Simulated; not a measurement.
# Pd4Te6Zr2, PBE: a self-consistent calculation at fixed positions

Program: an electronic-structure code (development build), plane waves with its own PAW datasets. The cell is a known structure type with other elements put in, then strained and with its atoms displaced. It was generated, and needn't be a real material.

## Input

Lengths are in Å, energies in eV and positions fractional. Keys for the starting density, mixing and convergence are left out.

```yaml
crystal:
  lattice:
    - [0.026736, 4.075925, -0.029796]
    - [10.551232, -1.971393, -0.026217]
    - [0.970505, 0.058554, -7.430392]
  atoms:
    - { symbol: Pd, position: [0.968629, 0.904547, 0.151754] }
    - { symbol: Pd, position: [0.036089, 0.090626, 0.843888] }
    - { symbol: Te, position: [0.395407, 0.836428, 0.359795] }
    - { symbol: Te, position: [0.594363, 0.160106, 0.632667] }
    - { symbol: Te, position: [0.250815, 0.494354, 0.783544] }
    - { symbol: Te, position: [0.772476, 0.50749, 0.208299] }
    - { symbol: Pd, position: [0.288586, 0.572863, 0.422453] }
    - { symbol: Pd, position: [0.711318, 0.42591, 0.575711] }
    - { symbol: Te, position: [0.916348, 0.827948, 0.824978] }
    - { symbol: Te, position: [0.071073, 0.164953, 0.183522] }
    - { symbol: Zr, position: [0.368861, 0.708569, 0.057378] }
    - { symbol: Zr, position: [0.66407, 0.291991, 0.946524] }
kpoints:
  mp_grid: { grid: [5, 2, 3], shift: [0.0, 0.0, 0.5] }
magnetization:
  spin_polarized: false
scf:
  occupations: { method: methfessel_paxton, width: 0.0552 }
  lower_state_search: "off"
hamiltonian:
  pseudopotentials: { kind: paw }
  xc: pbe
basis:
  ecutwfc: 420
```

## Result

- Free energy: -78145.5091 eV per cell, -6512.1258 eV per atom (its zero depends on the PAW datasets)
- Energy extrapolated to zero smearing: -78145.5090 eV per cell
- Valence electrons: 192
- k-points at the start of the run: 16
- Spin: not polarised

Electrons near each atom are the smooth valence density's integral over a sphere (radii in Å: Pd 1.40, Te 1.40, Zr 1.40). The spheres may overlap, only waves up to 11 Å⁻¹ are summed, and the values aren't ionic charges.

| Atom | Electrons |
|---|---|
| Pd 1 | 17.41 |
| Pd 2 | 17.34 |
| Te 3 | 14.18 |
| Te 4 | 14.13 |
| Te 5 | 14.15 |
| Te 6 | 14.16 |
| Pd 7 | 17.35 |
| Pd 8 | 17.33 |
| Te 9 | 14.19 |
| Te 10 | 14.15 |
| Zr 11 | 9.98 |
| Zr 12 | 9.91 |

Long-wave Fourier components of the smooth valence density, as its integral over the cell times exp(-iG·r), in electrons:

| h k l | d, Å | Re | Im |
|---|---|---|---|
| 0 1 0 | 10.470 | -7.38 | 1.02 |
| 0 0 1 | 7.426 | 9.21 | -0.76 |
| 0 1 1 | 6.478 | 51.2 | 1.43 |
| 0 1 -1 | 5.709 | 1.20 | 1.75 |
| 0 2 0 | 5.235 | 15.5 | -0.60 |
| 0 2 1 | 4.575 | -11.5 | 1.87 |
| 0 2 -1 | 4.033 | -18.6 | 0.28 |
| 1 0 0 | 4.008 | 14.6 | 0.63 |
| 1 -1 0 | 3.992 | 7.88 | 0.16 |
| 0 0 2 | 3.713 | -19.8 | -0.79 |
| 0 1 2 | 3.656 | -33.1 | 0.15 |
| 1 0 1 | 3.587 | 23.4 | 0.41 |
| 1 1 0 | 3.536 | 47.6 | -1.02 |
| 1 -1 -1 | 3.533 | 27.5 | -1.86 |

This state isn't known to be the ground state.
